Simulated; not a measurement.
# In3Rh3Sm3, PBE: a self-consistent calculation at fixed positions

Program: an electronic-structure code (development build), plane waves with its own PAW datasets. The cell is strained, with displaced atoms. It was generated, and needn't be a real material.

## Input

Lengths are in Å, energies in eV and positions fractional. Keys for the starting density, mixing and convergence are left out.

```yaml
crystal:
  lattice:
    - [3.697445, 6.469083, -0.001743]
    - [-3.818943, 6.53923, 0.039771]
    - [-0.021976, 0.011623, 4.002324]
  atoms:
    - { symbol: In, position: [0.749463, 0.246093, 0.028959] }
    - { symbol: In, position: [0.228283, 0.008881, 0.969578] }
    - { symbol: In, position: [0.020951, 0.731181, 0.980016] }
    - { symbol: Rh, position: [0.006366, 0.997404, 0.5649] }
    - { symbol: Rh, position: [0.336778, 0.280235, 0.063038] }
    - { symbol: Rh, position: [0.667162, 0.675643, 0.998451] }
    - { symbol: Sm, position: [0.400879, 0.581983, 0.530939] }
    - { symbol: Sm, position: [0.588655, 0.967242, 0.509723] }
    - { symbol: Sm, position: [0.002482, 0.401737, 0.50302] }
kpoints:
  mp_grid: { grid: [3, 3, 5], shift: [0.5, 0.5, 0.0] }
magnetization:
  spin_polarized: false
scf:
  occupations: { method: fermi_dirac }
  lower_state_search: "off"
hamiltonian:
  pseudopotentials: { kind: paw }
  xc: pbe
basis:
  ecutwfc: 420
```

## Result

- Free energy: -60727.4271 eV per cell, -6747.4919 eV per atom (its zero depends on the PAW datasets)
- Energy extrapolated to zero smearing: -60726.2714 eV per cell
- Valence electrons: 138
- k-points at the start of the run: 23
- Spin: not polarised

Electrons near each atom are the smooth valence density's integral over a sphere (radii in Å: In 1.40, Rh 1.40, Sm 1.40). The spheres may overlap, only waves up to 11 Å⁻¹ are summed, and the values aren't ionic charges.

| Atom | Electrons |
|---|---|
| In 1 | 11.58 |
| In 2 | 11.85 |
| In 3 | 11.64 |
| Rh 4 | 16.49 |
| Rh 5 | 16.29 |
| Rh 6 | 16.26 |
| Sm 7 | 13.72 |
| Sm 8 | 13.81 |
| Sm 9 | 13.78 |

Long-wave Fourier components of the smooth valence density, as its integral over the cell times exp(-iG·r), in electrons:

| h k l | d, Å | Re | Im |
|---|---|---|---|
| 0 1 0 | 6.560 | 6.17 | -0.22 |
| 1 1 0 | 6.503 | -2.61 | -4.10 |
| 1 0 0 | 6.455 | 3.47 | -2.77 |
| 0 0 1 | 4.002 | 8.16 | 4.55 |
| 1 2 0 | 3.786 | 10.6 | 2.63 |
| 1 -1 0 | 3.757 | 15.8 | 1.15 |
| 2 1 0 | 3.725 | 19.3 | -3.05 |
| 0 1 1 | 3.436 | -12.4 | 4.00 |
| 1 1 1 | 3.417 | -5.35 | 7.08 |
| 1 0 -1 | 3.412 | -7.10 | -5.54 |
| 1 1 -1 | 3.400 | -12.5 | -8.69 |
| 0 1 -1 | 3.398 | 3.92 | -7.60 |
| 1 0 1 | 3.391 | -6.69 | 7.44 |
| 0 2 0 | 3.280 | 2.52 | -3.26 |

This state isn't known to be the ground state.
